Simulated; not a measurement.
# Li2Co2F8, a composed functional: a self-consistent calculation at fixed positions

Program: an electronic-structure code (development build), plane waves with its own PAW datasets. The cell is strained, with displaced atoms. It was generated, and needn't be a real material.

## Input

Lengths are in Å, energies in eV and positions fractional. Keys for the starting density, mixing and convergence are left out.

```yaml
crystal:
  lattice:
    - [5.38377, 0.000318, -0.00258]
    - [0.000272, 4.616898, -0.002831]
    - [-2.24422, -0.003208, 5.009701]
  atoms:
    - { symbol: Li, position: [0.518683, 0.501124, 0.999944] }
    - { symbol: Li, position: [0.498899, 0.014302, 0.491199] }
    - { symbol: Co, position: [0.002262, 0.992499, 0.007812] }
    - { symbol: Co, position: [0.987052, 0.483304, 0.499065] }
    - { symbol: F, position: [0.859568, 0.807163, 0.679655] }
    - { symbol: F, position: [0.143157, 0.315262, 0.833036] }
    - { symbol: F, position: [0.157801, 0.192006, 0.336947] }
    - { symbol: F, position: [0.845174, 0.717235, 0.161246] }
    - { symbol: F, position: [0.319783, 0.679987, 0.611349] }
    - { symbol: F, position: [0.661433, 0.195751, 0.880446] }
    - { symbol: F, position: [0.664748, 0.308522, 0.379898] }
    - { symbol: F, position: [0.321307, 0.822136, 0.120113] }
kpoints:
  mp_grid: { grid: [4, 4, 4], shift: [0.0, 0.5, 0.0] }
magnetization:
  spin_polarized: false
scf:
  occupations: { method: fermi_dirac }
  lower_state_search: "off"
hamiltonian:
  pseudopotentials: { kind: paw }
  xc: { exchange: b88, correlation: pbe }
basis:
  ecutwfc: 420
```

## Result

- Free energy: -17159.1373 eV per cell, -1429.9281 eV per atom (its zero depends on the PAW datasets)
- Energy extrapolated to zero smearing: -17159.0539 eV per cell
- Valence electrons: 96
- k-points at the start of the run: 32
- Spin: not polarised

Electrons near each atom are the smooth valence density's integral over a sphere (radii in Å: Li 1.40, Co 1.39, F 0.96). The spheres may overlap, only waves up to 11 Å⁻¹ are summed, and the values aren't ionic charges.

| Atom | Electrons |
|---|---|
| Li 1 | 3.65 |
| Li 2 | 3.72 |
| Co 3 | 17.66 |
| Co 4 | 17.39 |
| F 5 | 6.70 |
| F 6 | 6.69 |
| F 7 | 6.70 |
| F 8 | 6.70 |
| F 9 | 6.70 |
| F 10 | 6.71 |
| F 11 | 6.75 |
| F 12 | 6.75 |

Long-wave Fourier components of the smooth valence density, as its integral over the cell times exp(-iG·r), in electrons:

| h k l | d, Å | Re | Im |
|---|---|---|---|
| 0 0 1 | 5.009 | 0.28 | -0.73 |
| 1 0 0 | 4.912 | 27.6 | 0.47 |
| 0 1 0 | 4.617 | 0.63 | -1.08 |
| 1 0 -1 | 4.563 | 0.71 | -0.36 |
| 0 1 -1 | 3.397 | 24.9 | 4.91 |
| 0 1 1 | 3.393 | 25.1 | 0.55 |
| 1 -1 0 | 3.365 | -1.13 | -1.98 |
| 1 1 0 | 3.364 | 1.92 | -0.03 |
| 1 1 -1 | 3.247 | 33.9 | 3.03 |
| 1 -1 -1 | 3.244 | 34.8 | -0.46 |
| 1 0 1 | 2.954 | -0.05 | 0.47 |
| 1 0 -2 | 2.728 | 16.7 | 2.17 |
| 2 0 -1 | 2.681 | 0.24 | -3.45 |
| 0 0 2 | 2.504 | 17.6 | -0.31 |

This state isn't known to be the ground state.
